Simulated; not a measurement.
# Ba2Ti2O6, r2SCAN +U: a self-consistent calculation at fixed positions

Program: an electronic-structure code (development build), plane waves with its own PAW datasets. The cell matches entry 1507757 of the Crystallography Open Database, at 1.040 times its volume per atom.

## Input

Lengths are in Å, energies in eV and positions fractional. Keys for the starting density, mixing and convergence are left out.

```yaml
crystal:
  lattice:
    - [4.06030602, 4.06030602, 0.0]
    - [4.06030602, -4.06030602, 0.0]
    - [0.0, 0.0, 4.06030602]
  atoms:
    - { symbol: Ba, position: [0.0, 0.5, 0.5] }
    - { symbol: Ba, position: [0.5, 0.0, 0.5] }
    - { symbol: Ti, position: [0.0, 0.0, 0.0] }
    - { symbol: Ti, position: [0.5, 0.5, 0.0] }
    - { symbol: O, position: [0.25, 0.25, 0.0] }
    - { symbol: O, position: [0.75, 0.75, 0.0] }
    - { symbol: O, position: [0.25, 0.75, 0.0] }
    - { symbol: O, position: [0.75, 0.25, 0.0] }
    - { symbol: O, position: [0.0, 0.0, 0.5] }
    - { symbol: O, position: [0.5, 0.5, 0.5] }
kpoints:
  mp_grid: { grid: [3, 3, 5], shift: [0.5, 0.5, 0.5] }
magnetization:
  spin_polarized: true
scf:
  occupations: { method: methfessel_paxton, width: 0.2192 }
hamiltonian:
  pseudopotentials: { kind: paw }
  xc: r2scan
  hubbard:
    projectors: all-electron-ortho-atomic
    sites: [{ species: Ti, l: d, u_eff: 2.89 }]
basis:
  ecutwfc: 500
```

## Result

- Free energy: -20362.5452 eV per cell, -2036.2545 eV per atom (its zero depends on the PAW datasets)
- Energy extrapolated to zero smearing: -20362.5452 eV per cell
- Valence electrons: 80
- k-points at the start of the run: 9
- Spin: collinear, with every site's spin moment under 0.01 μB

Electrons near each atom are the smooth valence density's integral over a sphere (radii in Å: Ba 1.40, Ti 1.40, O 0.95). The spheres may overlap, only waves up to 11 Å⁻¹ are summed, and the values aren't ionic charges.

| Atom | Electrons |
|---|---|
| Ba 1 | 7.40 |
| Ba 2 | 7.40 |
| Ti 3 | 11.33 |
| Ti 4 | 11.33 |
| O 5 | 5.73 |
| O 6 | 5.73 |
| O 7 | 5.73 |
| O 8 | 5.73 |
| O 9 | 5.73 |
| O 10 | 5.73 |

Long-wave Fourier components of the smooth valence density, as its integral over the cell times exp(-iG·r), in electrons:

| h k l | d, Å | Re | Im |
|---|---|---|---|
| 0 0 1 | 4.060 | 17.0 | 0.00 |
| 1 1 0 | 4.060 | 17.0 | 0.00 |
| 1 -1 0 | 4.060 | 17.0 | 0.00 |
| 0 2 0 | 2.871 | 11.0 | 0.00 |
| 1 1 1 | 2.871 | 11.0 | 0.00 |
| 1 1 -1 | 2.871 | 11.0 | 0.00 |
| 1 -1 1 | 2.871 | 11.0 | 0.00 |
| 1 -1 -1 | 2.871 | 11.0 | 0.00 |
| 2 0 0 | 2.871 | 11.0 | 0.00 |
| 0 2 1 | 2.344 | -14.7 | 0.00 |
| 0 2 -1 | 2.344 | -14.7 | 0.00 |
| 2 0 1 | 2.344 | -14.7 | 0.00 |
| 2 0 -1 | 2.344 | -14.7 | 0.00 |
| 0 0 2 | 2.030 | 30.3 | 0.00 |

This state isn't known to be the ground state.
